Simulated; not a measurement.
# S2TmK, a composed functional: a self-consistent calculation at fixed positions

Program: an electronic-structure code (development build), plane waves with its own PAW datasets. The cell is a known structure type with other elements put in, at an estimated volume. It was generated, and needn't be a real material.

## Input

Lengths are in Å, energies in eV and positions fractional. Keys for the starting density, mixing and convergence are left out.

```yaml
crystal:
  lattice:
    - [2.028687, 3.513787, 0.0]
    - [-2.028687, 3.513787, 0.0]
    - [0.0, -2.342525, 7.275003]
  atoms:
    - { symbol: S, position: [0.23501, 0.23501, 0.70503] }
    - { symbol: S, position: [0.76499, 0.76499, 0.29497] }
    - { symbol: Tm, position: [0.5, 0.5, 0.5] }
    - { symbol: K, position: [0.0, 0.0, 0.0] }
kpoints:
  mp_grid: { grid: [3, 3, 2], shift: [0, 0, 0] }
magnetization:
  spin_polarized: false
scf:
  occupations: { method: fermi_dirac }
hamiltonian:
  pseudopotentials: { kind: paw }
  xc: { exchange: pbe, correlation: pbe, exx: { coeff: 0.281 } }
basis:
  ecutwfc: 420
```

## Result

The hybrid ran on the mesh above. Its free energy and density were then corrected to a 5×5×3 mesh, by adding the change that a PBE run showed between the two meshes.

- Free energy: -16258.9464 eV per cell, -4064.7366 eV per atom (its zero depends on the PAW datasets)
- Valence electrons: 44
- k-points at the start of the run: 8
- Spin: not polarised

Electrons near each atom are the smooth valence density's integral over a sphere (radii in Å: S 1.32, Tm 1.40, K 1.40). The spheres may overlap, only waves up to 11 Å⁻¹ are summed, and the values aren't ionic charges.

| Atom | Electrons |
|---|---|
| S 1 | 5.40 |
| S 2 | 5.40 |
| Tm 3 | 20.57 |
| K 4 | 7.88 |

Long-wave Fourier components of the smooth valence density, as its integral over the cell times exp(-iG·r), in electrons:

| h k l | d, Å | Re | Im |
|---|---|---|---|
| 0 0 1 | 7.275 | -16.1 | 0.00 |
| 0 0 2 | 3.638 | 17.0 | 0.00 |
| 1 0 0 | 3.469 | -10.4 | 0.00 |
| 0 1 0 | 3.469 | -10.4 | 0.00 |
| 1 1 -1 | 3.469 | -10.4 | 0.00 |
| 0 1 -1 | 3.345 | 15.7 | 0.00 |
| 1 0 -1 | 3.345 | 15.7 | 0.00 |
| 1 1 0 | 3.345 | 15.7 | 0.00 |
| 1 1 -2 | 2.954 | 25.3 | 0.00 |
| 0 1 1 | 2.954 | 25.3 | 0.00 |
| 1 0 1 | 2.954 | 25.3 | 0.00 |
| 1 1 1 | 2.737 | -8.06 | 0.00 |
| 0 1 -2 | 2.737 | -8.06 | 0.00 |
| 1 0 -2 | 2.737 | -8.06 | 0.00 |

A later search on this cell and these settings reached a state 133 meV per atom lower, so the state above isn't the ground state.
